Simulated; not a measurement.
# U4Co4, PBE: a self-consistent calculation at fixed positions

Program: an electronic-structure code (development build), plane waves with its own PAW datasets. The cell matches entry 2310270 of the Crystallography Open Database, at 1.038 times its volume per atom.

## Input

Lengths are in Å, energies in eV and positions fractional. Keys for the starting density, mixing and convergence are left out.

```yaml
crystal:
  lattice:
    - [-3.21737524, 3.21737524, 3.21737524]
    - [3.21737524, -3.21737524, 3.21737524]
    - [3.21737524, 3.21737524, -3.21737524]
  atoms:
    - { symbol: U, position: [0.0694, 0.0694, 0.0694], spin: 2.0 }
    - { symbol: U, position: [0.5, 0.0, 0.4306], spin: 2.0 }
    - { symbol: U, position: [0.4306, 0.5, 0.0], spin: 2.0 }
    - { symbol: U, position: [0.0, 0.4306, 0.5], spin: 2.0 }
    - { symbol: Co, position: [0.588, 0.588, 0.588], spin: 3.0 }
    - { symbol: Co, position: [0.5, 0.0, 0.912], spin: 3.0 }
    - { symbol: Co, position: [0.912, 0.5, 0.0], spin: 3.0 }
    - { symbol: Co, position: [0.0, 0.912, 0.5], spin: 3.0 }
kpoints:
  mp_grid: { grid: [4, 4, 4], shift: [0.5, 0.5, 0.5] }
magnetization:
  spin_polarized: true
scf:
  occupations: { method: cold, width: 0.0809 }
  lower_state_search: "off"
hamiltonian:
  pseudopotentials: { kind: paw }
  xc: pbe
basis:
  ecutwfc: 420
```

## Result

- Free energy: -76868.5568 eV per cell, -9608.5696 eV per atom (its zero depends on the PAW datasets)
- Energy extrapolated to zero smearing: -76868.5537 eV per cell
- Valence electrons: 124
- k-points at the start of the run: 7
- Spin: collinear, with every site's spin moment under 0.01 μB

Electrons near each atom are the smooth valence density's integral over a sphere (radii in Å: U 1.40, Co 1.39). The spheres may overlap, only waves up to 11 Å⁻¹ are summed, and the values aren't ionic charges.

| Atom | Electrons |
|---|---|
| U 1 | 11.35 |
| U 2 | 11.35 |
| U 3 | 11.35 |
| U 4 | 11.35 |
| Co 5 | 17.00 |
| Co 6 | 17.00 |
| Co 7 | 17.00 |
| Co 8 | 17.00 |

Long-wave Fourier components of the smooth valence density, as the integral over the cell of the density times exp(-iG·r), in electrons:

| h k l | d, Å | Re | Im |
|---|---|---|---|
| 1 0 -1 | 4.550 | 0.00 | 7.78 |
| 1 -1 0 | 4.550 | 0.00 | -7.78 |
| 0 0 1 | 4.550 | 0.00 | 7.78 |
| 0 1 0 | 4.550 | 0.00 | 7.78 |
| 0 1 -1 | 4.550 | 0.00 | -7.78 |
| 1 0 0 | 4.550 | 0.00 | 7.78 |
| 1 -1 -1 | 3.217 | -22.4 | 0.00 |
| 1 1 -1 | 3.217 | -22.4 | 0.00 |
| 1 -1 1 | 3.217 | -22.4 | 0.00 |
| 2 -1 -1 | 2.627 | 8.00 | -13.8 |
| 0 1 1 | 2.627 | -8.00 | -13.8 |
| 0 1 -2 | 2.627 | -8.00 | -13.8 |
| 0 2 -1 | 2.627 | 8.00 | -13.8 |
| 1 0 1 | 2.627 | -8.00 | -13.8 |

This state isn't known to be the ground state. An open f shell has many self-consistent states, and a run often ends in a higher one.
